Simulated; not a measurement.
# Si4Re4La2, PBE: a self-consistent calculation at fixed positions

Program: an electronic-structure code (development build), plane waves with its own PAW datasets. The cell is strained, with displaced atoms. It was generated, and needn't be a real material.

## Input

Lengths are in Å, energies in eV and positions fractional. Keys for the starting density, mixing and convergence are left out.

```yaml
crystal:
  lattice:
    - [-0.001798, 4.168879, 0.002408]
    - [4.250099, -0.001838, 0.003811]
    - [2.114686, 2.077411, -10.597488]
  atoms:
    - { symbol: Si, position: [0.550975, 0.361468, 0.285028] }
    - { symbol: Si, position: [0.388419, 0.618736, 0.714449] }
    - { symbol: Re, position: [0.923455, 0.735443, 0.565109] }
    - { symbol: Re, position: [0.027944, 0.292676, 0.419332] }
    - { symbol: Re, position: [0.462784, 0.242157, 0.582116] }
    - { symbol: Re, position: [0.553602, 0.775326, 0.411865] }
    - { symbol: La, position: [0.145579, 0.909979, 0.156288] }
    - { symbol: La, position: [0.899063, 0.129561, 0.816528] }
    - { symbol: Si, position: [0.707892, 0.460508, 0.057003] }
    - { symbol: Si, position: [0.250482, 0.54024, 0.910843] }
kpoints:
  mp_grid: { grid: [5, 4, 2], shift: [0.0, 0.0, 0.5] }
magnetization:
  spin_polarized: false
scf:
  occupations: { method: fermi_dirac }
  lower_state_search: "off"
hamiltonian:
  pseudopotentials: { kind: paw }
  xc: pbe
basis:
  ecutwfc: 420
```

## Result

- Free energy: -58518.5646 eV per cell, -5851.8565 eV per atom (its zero depends on the PAW datasets)
- Energy extrapolated to zero smearing: -58518.4855 eV per cell
- Valence electrons: 98
- k-points at the start of the run: 20
- Spin: not polarised

Electrons near each atom are the smooth valence density's integral over a sphere (radii in Å: Si 1.40, Re 1.40, La 1.40). The spheres may overlap, only waves up to 11 Å⁻¹ are summed, and the values aren't ionic charges.

| Atom | Electrons |
|---|---|
| Si 1 | 3.84 |
| Si 2 | 4.09 |
| Re 3 | 13.86 |
| Re 4 | 13.83 |
| Re 5 | 13.84 |
| Re 6 | 13.85 |
| La 7 | 8.25 |
| La 8 | 8.37 |
| Si 9 | 3.36 |
| Si 10 | 3.66 |

Long-wave Fourier components of the smooth valence density, as its integral over the cell times exp(-iG·r), in electrons:

| h k l | d, Å | Re | Im |
|---|---|---|---|
| 0 0 1 | 10.601 | -35.5 | -0.22 |
| 0 0 2 | 5.300 | 16.7 | 1.17 |
| 0 1 0 | 4.169 | 1.07 | -1.21 |
| 0 1 1 | 4.166 | 8.50 | -1.11 |
| 1 0 0 | 4.091 | 4.16 | 2.14 |
| 1 0 1 | 4.090 | 0.70 | -3.91 |
| 0 1 -1 | 3.645 | -1.71 | 0.15 |
| 0 1 2 | 3.639 | -1.06 | 0.16 |
| 1 0 -1 | 3.592 | 6.50 | -4.86 |
| 1 0 2 | 3.589 | -4.09 | 5.15 |
| 0 0 3 | 3.534 | -10.4 | -2.95 |
| 0 1 -2 | 3.005 | -6.59 | 3.75 |
| 0 1 3 | 2.999 | -5.76 | -2.00 |
| 1 -1 0 | 2.977 | 6.51 | 0.73 |

This state isn't known to be the ground state.
